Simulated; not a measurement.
# In4S8Ti2, r2SCAN: a self-consistent calculation at fixed positions

Program: an electronic-structure code (development build), plane waves with its own PAW datasets. The cell is a known structure type with other elements put in, at an estimated volume. It was generated, and needn't be a real material.

## Input

Lengths are in Å, energies in eV and positions fractional. Keys for the starting density, mixing and convergence are left out.

```yaml
crystal:
  lattice:
    - [0.0, 5.45388509, 5.45388509]
    - [5.45388509, 0.0, 5.45388509]
    - [5.45388509, 5.45388509, 0.0]
  atoms:
    - { symbol: In, position: [0.625, 0.625, 0.625] }
    - { symbol: In, position: [0.125, 0.625, 0.625] }
    - { symbol: In, position: [0.625, 0.625, 0.125] }
    - { symbol: In, position: [0.625, 0.125, 0.625] }
    - { symbol: S, position: [0.38, 0.38, 0.38] }
    - { symbol: S, position: [0.39, 0.87, 0.87] }
    - { symbol: S, position: [0.38, 0.38, 0.86] }
    - { symbol: S, position: [0.87, 0.39, 0.87] }
    - { symbol: S, position: [0.86, 0.38, 0.38] }
    - { symbol: S, position: [0.87, 0.87, 0.87] }
    - { symbol: S, position: [0.38, 0.86, 0.38] }
    - { symbol: S, position: [0.87, 0.87, 0.39] }
    - { symbol: Ti, position: [0.0, 0.0, 0.0] }
    - { symbol: Ti, position: [0.25, 0.25, 0.25] }
kpoints:
  mp_grid: { grid: [3, 3, 3], shift: [0.0, 0.0, 0.0] }
magnetization:
  spin_polarized: false
scf:
  occupations: { method: gaussian, width: 0.1448 }
  lower_state_search: "off"
hamiltonian:
  pseudopotentials: { kind: paw }
  xc: r2scan
basis:
  ecutwfc: 500
```

## Result

- Free energy: -34714.4987 eV per cell, -2479.6070 eV per atom (its zero depends on the PAW datasets)
- Energy extrapolated to zero smearing: -34714.4566 eV per cell
- Valence electrons: 124
- k-points at the start of the run: 4
- Spin: not polarised

Electrons near each atom are the smooth valence density's integral over a sphere (radii in Å: In 1.40, S 1.32, Ti 1.40). The spheres may overlap, only waves up to 11 Å⁻¹ are summed, and the values aren't ionic charges.

| Atom | Electrons |
|---|---|
| In 1 | 11.36 |
| In 2 | 11.36 |
| In 3 | 11.36 |
| In 4 | 11.36 |
| S 5 | 5.36 |
| S 6 | 5.36 |
| S 7 | 5.36 |
| S 8 | 5.36 |
| S 9 | 5.36 |
| S 10 | 5.36 |
| S 11 | 5.36 |
| S 12 | 5.36 |
| Ti 13 | 10.70 |
| Ti 14 | 10.70 |

Long-wave Fourier components of the smooth valence density, as its integral over the cell times exp(-iG·r), in electrons:

| h k l | d, Å | Re | Im |
|---|---|---|---|
| 0 0 1 | 6.298 | -6.70 | 6.70 |
| 0 1 0 | 6.298 | -6.70 | 6.70 |
| 1 0 0 | 6.298 | -6.70 | 6.70 |
| 1 1 1 | 6.298 | -6.70 | -6.70 |
| 0 1 -1 | 3.857 | 17.0 | 0.00 |
| 1 0 -1 | 3.857 | 17.0 | 0.00 |
| 1 1 2 | 3.857 | 17.0 | 0.00 |
| 1 2 1 | 3.857 | 17.0 | 0.00 |
| 1 -1 0 | 3.857 | 17.0 | 0.00 |
| 2 1 1 | 3.857 | 17.0 | 0.00 |
| 0 1 2 | 3.289 | 18.9 | 18.9 |
| 0 2 1 | 3.289 | 18.9 | 18.9 |
| 1 0 2 | 3.289 | 18.9 | 18.9 |
| 1 1 -1 | 3.289 | 18.9 | -18.9 |

This state isn't known to be the ground state.
